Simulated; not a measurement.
# O6Pb2Mn2, r2SCAN with spin-orbit coupling: a self-consistent calculation at fixed positions

Program: an electronic-structure code (development build), plane waves with its own PAW datasets. The cell is a known structure type with other elements put in, then strained and with its atoms displaced. It was generated, and needn't be a real material.

## Input

Lengths are in Å, energies in eV and positions fractional. Keys for the starting density, mixing and convergence are left out.

```yaml
crystal:
  lattice:
    - [5.338927, 0.055155, -0.090311]
    - [-2.621698, 4.568258, 0.035391]
    - [-0.117858, -3.074625, 5.183766]
  atoms:
    - { symbol: O, position: [0.573491, 0.529738, 0.810391] }
    - { symbol: O, position: [0.291107, 0.854377, 0.80719] }
    - { symbol: O, position: [0.944697, 0.192176, 0.763206] }
    - { symbol: O, position: [0.445792, 0.486046, 0.184966] }
    - { symbol: O, position: [0.67255, 0.157027, 0.212745] }
    - { symbol: O, position: [0.037363, 0.759059, 0.222644] }
    - { symbol: Pb, position: [0.309913, 0.648155, 0.013512] }
    - { symbol: Pb, position: [0.662368, 0.306062, 0.957415] }
    - { symbol: Mn, position: [0.134101, 0.278582, 0.40768] }
    - { symbol: Mn, position: [0.890518, 0.767165, 0.647196] }
kpoints:
  mp_grid: { grid: [4, 5, 4], shift: [0.0, 0.5, 0.5] }
magnetization:
  noncollinear: true
  spin_orbit: true
scf:
  occupations: { method: fermi_dirac }
hamiltonian:
  pseudopotentials: { kind: paw_fr }
  xc: r2scan
basis:
  ecutwfc: 500
```

## Result

- Free energy: -34976.0286 eV per cell, -3497.6029 eV per atom (its zero depends on the PAW datasets)
- Energy extrapolated to zero smearing: -34975.8480 eV per cell
- Valence electrons: 94
- k-points at the start of the run: 40
- Spin: spinor wavefunctions, with every site's spin moment under 0.01 μB

Electrons near each atom are the smooth valence density's integral over a sphere (radii in Å: O 0.95, Pb 1.40, Mn 1.40). The spheres may overlap, only waves up to 11 Å⁻¹ are summed, and the values aren't ionic charges.

| Atom | Electrons |
|---|---|
| O 1 | 5.81 |
| O 2 | 5.84 |
| O 3 | 5.82 |
| O 4 | 5.82 |
| O 5 | 5.73 |
| O 6 | 5.73 |
| Pb 7 | 12.98 |
| Pb 8 | 12.97 |
| Mn 9 | 13.79 |
| Mn 10 | 14.31 |

Long-wave Fourier components of the smooth valence density, as its integral over the cell times exp(-iG·r), in electrons:

| h k l | d, Å | Re | Im |
|---|---|---|---|
| 0 0 1 | 5.175 | 11.6 | 4.91 |
| 1 0 0 | 4.422 | 5.30 | -1.41 |
| 1 -1 0 | 4.420 | 4.14 | 0.15 |
| 0 1 -1 | 4.410 | 2.45 | -0.76 |
| 1 0 -1 | 4.049 | -12.5 | -1.87 |
| 0 1 0 | 3.948 | -11.6 | -0.53 |
| 1 -1 1 | 3.895 | -11.6 | 0.19 |
| 1 -1 -1 | 2.999 | -25.0 | -5.61 |
| 0 1 -2 | 2.970 | -28.3 | -4.54 |
| 1 0 1 | 2.937 | -29.1 | 4.04 |
| 1 1 -1 | 2.681 | 19.0 | -0.89 |
| 2 -1 0 | 2.668 | 23.6 | 1.05 |
| 1 -2 1 | 2.633 | 18.9 | -1.38 |
| 1 0 -2 | 2.621 | -14.3 | -4.02 |

A later search on this cell and these settings reached a lower state, so the state above isn't the ground state.
